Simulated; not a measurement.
# C2O2H6, r2SCAN0: a self-consistent calculation at fixed positions

Program: an electronic-structure code (development build), plane waves with its own PAW datasets. The system is an isolated atom, molecule or cluster in a periodic box.

## Input

Lengths are in Å, energies in eV and positions fractional. Keys for the starting density, mixing and convergence are left out.

```yaml
crystal:
  lattice:
    - [10.988039, 0.0, 0.0]
    - [0.0, 10.818927, 0.0]
    - [0.0, 0.0, 9.807334]
  atoms:
    - { symbol: C, position: [0.435960225, 0.420918076, 0.576255588], spin: 0.25 }
    - { symbol: O, position: [0.474169635, 0.538478059, 0.613567278], spin: 0.25 }
    - { symbol: C, position: [0.580962378, 0.572687549, 0.54831714], spin: 0.25 }
    - { symbol: O, position: [0.543999731, 0.598045899, 0.410586994], spin: 0.25 }
    - { symbol: H, position: [0.357103427, 0.384596035, 0.636746018] }
    - { symbol: H, position: [0.41392538, 0.429555681, 0.469565011] }
    - { symbol: H, position: [0.507333314, 0.351250452, 0.599122622] }
    - { symbol: H, position: [0.627063264, 0.648749548, 0.593411415] }
    - { symbol: H, position: [0.642896573, 0.48825948, 0.546225502] }
    - { symbol: H, position: [0.617453642, 0.611647769, 0.363253982] }
kpoints:
  mp_grid: { grid: [1, 1, 1], shift: [0, 0, 0] }
magnetization:
  spin_polarized: true
scf:
  occupations: { method: fermi_dirac }
hamiltonian:
  pseudopotentials: { kind: paw }
  xc: r2scan0
basis:
  ecutwfc: 500
total_charge: -1
```

## Result

- Free energy: -1735.2288 eV per cell, -173.5229 eV per atom (its zero depends on the PAW datasets)
- Valence electrons: 27
- k-points at the start of the run: 1
- Spin: collinear, with every site's spin moment under 0.01 μB

Electrons near each atom are the smooth valence density's integral over a sphere (radii in Å: C 1.06, O 0.95, H 0.66). The spheres may overlap, only waves up to 11 Å⁻¹ are summed, and the values aren't ionic charges.

| Atom | Electrons |
|---|---|
| C 1 | 4.82 |
| O 2 | 6.08 |
| C 3 | 4.96 |
| O 4 | 6.02 |
| H 5 | 0.85 |
| H 6 | 0.91 |
| H 7 | 0.87 |
| H 8 | 0.93 |
| H 9 | 0.85 |
| H 10 | 1.13 |

Long-wave Fourier components of the smooth valence density, as its integral over the cell times exp(-iG·r), in electrons:

| h k l | d, Å | Re | Im |
|---|---|---|---|
| 1 0 0 | 10.988 | -22.7 | 1.90 |
| 0 1 0 | 10.819 | -21.7 | 4.21 |
| 0 0 1 | 9.807 | -21.0 | 4.73 |
| 1 1 0 | 7.709 | 15.5 | -5.09 |
| 1 -1 0 | 7.709 | 22.6 | 2.65 |
| 1 0 1 | 7.317 | 20.2 | -5.71 |
| 1 0 -1 | 7.317 | 16.4 | 2.40 |
| 0 1 1 | 7.266 | 19.5 | -7.70 |
| 0 1 -1 | 7.266 | 15.5 | 0.94 |
| 1 1 1 | 6.061 | -15.8 | 7.87 |
| 1 1 -1 | 6.061 | -9.17 | 0.74 |
| 1 -1 1 | 6.061 | -18.0 | 2.09 |
| 1 -1 -1 | 6.061 | -18.4 | -5.81 |
| 2 0 0 | 5.494 | 15.1 | -2.28 |

This state isn't known to be the ground state.
